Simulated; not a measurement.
# La2Ni2Si2Be5Au, a composed functional: a self-consistent calculation at fixed positions

Program: an electronic-structure code (development build), plane waves with its own PAW datasets. The cell is a stack of two films. It was generated, and needn't be a real material.

## Input

Lengths are in Å, energies in eV and positions fractional. Keys for the starting density, mixing and convergence are left out.

```yaml
crystal:
  lattice:
    - [4.421938, 0.015767, -0.022404]
    - [-2.224623, -3.812318, 0.036906]
    - [-0.062687, -0.083045, 12.240496]
  atoms:
    - { symbol: La, position: [0.525335, 0.197723, 0.246832] }
    - { symbol: La, position: [0.514854, 0.182316, 0.572008] }
    - { symbol: Ni, position: [0.170708, 0.499496, 0.413352] }
    - { symbol: Ni, position: [0.862743, 0.828407, 0.078194] }
    - { symbol: Si, position: [0.198099, 0.505964, 0.080243] }
    - { symbol: Si, position: [0.870747, 0.862869, 0.406631] }
    - { symbol: Be, position: [0.295476, 0.381148, 0.917538] }
    - { symbol: Be, position: [0.804144, 0.893067, 0.921967] }
    - { symbol: Be, position: [0.32231, 0.91309, 0.91959] }
    - { symbol: Be, position: [0.117754, 0.052366, 0.765975] }
    - { symbol: Au, position: [0.470493, 0.728647, 0.729529] }
    - { symbol: Be, position: [0.822543, 0.390633, 0.810709] }
kpoints:
  mp_grid: { grid: [5, 5, 2], shift: [0.0, 0.0, 0.0] }
magnetization:
  spin_polarized: false
scf:
  occupations: { method: fermi_dirac, width: 0.0163 }
  lower_state_search: "off"
hamiltonian:
  pseudopotentials: { kind: paw }
  xc: { exchange: r2scan, correlation: pbe }
basis:
  ecutwfc: 500
```

## Result

- Free energy: -39124.6311 eV per cell, -3260.3859 eV per atom (its zero depends on the PAW datasets)
- Energy extrapolated to zero smearing: -39124.6290 eV per cell
- Valence electrons: 95
- k-points at the start of the run: 26
- Spin: not polarised

Electrons near each atom are the smooth valence density's integral over a sphere (radii in Å: La 1.40, Ni 1.38, Si 1.40, Be 1.31, Au 1.40). The spheres may overlap, only waves up to 11 Å⁻¹ are summed, and the values aren't ionic charges.

| Atom | Electrons |
|---|---|
| La 1 | 8.15 |
| La 2 | 8.25 |
| Ni 3 | 17.54 |
| Ni 4 | 17.66 |
| Si 5 | 3.33 |
| Si 6 | 3.32 |
| Be 7 | 2.18 |
| Be 8 | 2.31 |
| Be 9 | 1.95 |
| Be 10 | 1.90 |
| Au 11 | 18.01 |
| Be 12 | 1.62 |

Long-wave Fourier components of the smooth valence density, as its integral over the cell times exp(-iG·r), in electrons:

| h k l | d, Å | Re | Im |
|---|---|---|---|
| 0 0 1 | 12.239 | -4.98 | -2.58 |
| 0 0 2 | 6.120 | 0.33 | -4.77 |
| 0 0 3 | 4.080 | 5.78 | -34.4 |
| 1 -1 0 | 3.835 | 3.65 | 15.6 |
| 1 0 0 | 3.811 | -5.13 | -4.01 |
| 0 1 0 | 3.804 | -5.24 | 17.7 |
| 1 -1 -1 | 3.676 | 29.5 | -7.18 |
| 0 1 1 | 3.647 | 6.50 | 15.7 |
| 1 -1 1 | 3.643 | 10.0 | -12.8 |
| 1 0 -1 | 3.641 | 6.33 | 36.6 |
| 1 0 1 | 3.637 | 10.1 | -0.65 |
| 0 1 -1 | 3.619 | 23.9 | 10.4 |
| 1 -1 -2 | 3.272 | 18.9 | 8.35 |
| 0 1 2 | 3.251 | 7.62 | -19.2 |

This state isn't known to be the ground state.
